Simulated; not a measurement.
# FeO3La, r2SCAN +U: a self-consistent calculation at fixed positions

Program: an electronic-structure code (development build), plane waves with its own PAW datasets. The cell is a known structure type with other elements put in, at an estimated volume. It was generated, and needn't be a real material.

## Input

Lengths are in Å, energies in eV and positions fractional. Keys for the starting density, mixing and convergence are left out.

```yaml
crystal:
  lattice:
    - [3.9239752, 0.0, 0.0]
    - [0.0, 3.9239752, 0.0]
    - [0.0, 0.0, 3.9239752]
  atoms:
    - { symbol: Fe, position: [0.0, 0.0, 0.0], spin: 5.0 }
    - { symbol: O, position: [0.5, 0.0, 0.0] }
    - { symbol: O, position: [0.0, 0.5, 0.0] }
    - { symbol: O, position: [0.0, 0.0, 0.5] }
    - { symbol: La, position: [0.5, 0.5, 0.5] }
kpoints:
  mp_grid: { grid: [5, 5, 5], shift: [0.0, 0.0, 0.0] }
magnetization:
  spin_polarized: true
scf:
  occupations: { method: gaussian, width: 0.0302 }
hamiltonian:
  pseudopotentials: { kind: paw }
  xc: r2scan
  hubbard:
    projectors: all-electron-ortho-atomic
    sites: [{ species: Fe, l: d, u_eff: 5.02 }]
basis:
  ecutwfc: 500
```

## Result

- Free energy: -12460.0653 eV per cell, -2492.0131 eV per atom (its zero depends on the PAW datasets)
- Energy extrapolated to zero smearing: -12460.0653 eV per cell
- Valence electrons: 45
- k-points at the start of the run: 10
- Spin: collinear
- Total spin moment of the cell: about 5.0 μB

Electrons near each atom are the smooth valence density's integral over a sphere (radii in Å: Fe 1.40, O 0.95, La 1.40). The spheres may overlap, only waves up to 11 Å⁻¹ are summed, and the values aren't ionic charges. The spin moments are the program's own, from other spheres that don't overlap.

| Atom | Electrons | Spin moment, μB |
|---|---|---|
| Fe 1 | 16.20 | 4.08 |
| O 2 | 5.78 | 0.18 |
| O 3 | 5.78 | 0.18 |
| O 4 | 5.78 | 0.18 |
| La 5 | 8.04 | -0.01 |

Eigenvalues of the Hubbard occupation matrices (spin up; spin down):

- Fe 1 3d: 0.99 0.99 1.00 1.00 1.00; 0.08 0.08 0.08 0.23 0.23

Long-wave Fourier components of the smooth valence density, as the integral over the cell of the density times exp(-iG·r), in electrons:

| h k l | d, Å | Re | Im |
|---|---|---|---|
| 0 0 1 | 3.924 | 12.0 | 0.00 |
| 0 1 0 | 3.924 | 12.0 | 0.00 |
| 1 0 0 | 3.924 | 12.0 | 0.00 |
| 0 1 1 | 2.775 | 9.74 | 0.00 |
| 0 1 -1 | 2.775 | 9.74 | 0.00 |
| 1 0 1 | 2.775 | 9.74 | 0.00 |
| 1 0 -1 | 2.775 | 9.74 | 0.00 |
| 1 1 0 | 2.775 | 9.74 | 0.00 |
| 1 -1 0 | 2.775 | 9.74 | 0.00 |
| 1 1 1 | 2.265 | -3.68 | 0.00 |
| 1 1 -1 | 2.265 | -3.68 | 0.00 |
| 1 -1 1 | 2.265 | -3.68 | 0.00 |
| 1 -1 -1 | 2.265 | -3.68 | 0.00 |
| 0 0 2 | 1.962 | 18.4 | 0.00 |

This state isn't known to be the ground state.
